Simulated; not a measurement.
# S2CrCu, PBE: a self-consistent calculation at fixed positions

Program: an electronic-structure code (development build), plane waves with its own PAW datasets. The cell is strained, with displaced atoms. It was generated, and needn't be a real material.

## Input

Lengths are in Å, energies in eV and positions fractional. Keys for the starting density, mixing and convergence are left out.

```yaml
crystal:
  lattice:
    - [1.596843, 2.961891, -0.150043]
    - [-1.8103, 3.08513, -0.118678]
    - [-1.795645, 0.789995, 6.051844]
  atoms:
    - { symbol: S, position: [0.262487, 0.474551, 0.775889] }
    - { symbol: Cr, position: [0.846753, 0.270647, 0.578485], spin: 3, spin_axis: [1.0, 0.0, 0.0] }
    - { symbol: S, position: [0.132059, 0.734638, 0.402035] }
    - { symbol: Cu, position: [0.011404, 0.990536, 0.004226], spin: 1, spin_axis: [1.0, 0.0, 0.0] }
kpoints:
  mp_grid: { grid: [6, 6, 3], shift: [0.5, 0.0, 0.5] }
magnetization:
  noncollinear: true
  spin_orbit: false
  spin_spiral: { q: [0.5, 0.0, 0.0] }
scf:
  occupations: { method: cold, width: 0.0989 }
hamiltonian:
  pseudopotentials: { kind: paw }
  xc: pbe
basis:
  ecutwfc: 420
```

## Result

- Free energy: -11807.1151 eV per cell, -2951.7788 eV per atom (its zero depends on the PAW datasets)
- Energy extrapolated to zero smearing: -11807.1160 eV per cell
- Valence electrons: 45
- k-points at the start of the run: 54
- Spin: spinor wavefunctions

Electrons near each atom are the smooth valence density's integral over a sphere (radii in Å: S 1.32, Cr 1.40, Cu 1.40). The spheres may overlap, only waves up to 11 Å⁻¹ are summed, and the values aren't ionic charges. The spin moments are the program's own, under a smooth weight round each atom that overlaps its neighbours', so an atom can show some of a neighbour's spin and they needn't add up to the total. Each is in the spiral's frame at its atom.

| Atom | Electrons | Spin moment (x, y, z), μB |
|---|---|---|
| S 1 | 5.76 | 0.00, -0.01, 0.00 |
| Cr 2 | 14.15 | 1.80, 0.01, 0.00 |
| S 3 | 5.75 | -0.02, 0.03, 0.00 |
| Cu 4 | 18.51 | 0.03, -0.02, 0.00 |

Long-wave Fourier components of the smooth valence density, as the integral over the cell of the density times exp(-iG·r), in electrons:

| h k l | d, Å | Re | Im |
|---|---|---|---|
| 0 0 1 | 6.061 | 3.42 | 7.39 |
| 0 0 2 | 3.031 | 18.2 | -5.30 |
| 1 1 0 | 3.012 | 23.1 | -1.94 |
| 0 1 1 | 3.002 | 21.8 | 3.53 |
| 0 1 0 | 2.920 | 10.4 | -6.25 |
| 1 0 0 | 2.809 | 20.6 | 2.42 |
| 1 0 -1 | 2.790 | 10.5 | -7.47 |
| 1 1 1 | 2.781 | 8.52 | 5.84 |
| 1 1 -1 | 2.621 | 5.29 | 2.30 |
| 0 1 2 | 2.507 | 5.90 | -3.36 |
| 0 1 -1 | 2.370 | 8.76 | 8.52 |
| 1 0 1 | 2.361 | 5.80 | -4.81 |
| 1 0 -2 | 2.327 | 8.76 | 7.05 |
| 1 1 2 | 2.221 | 10.3 | -8.14 |

This state isn't known to be the ground state.
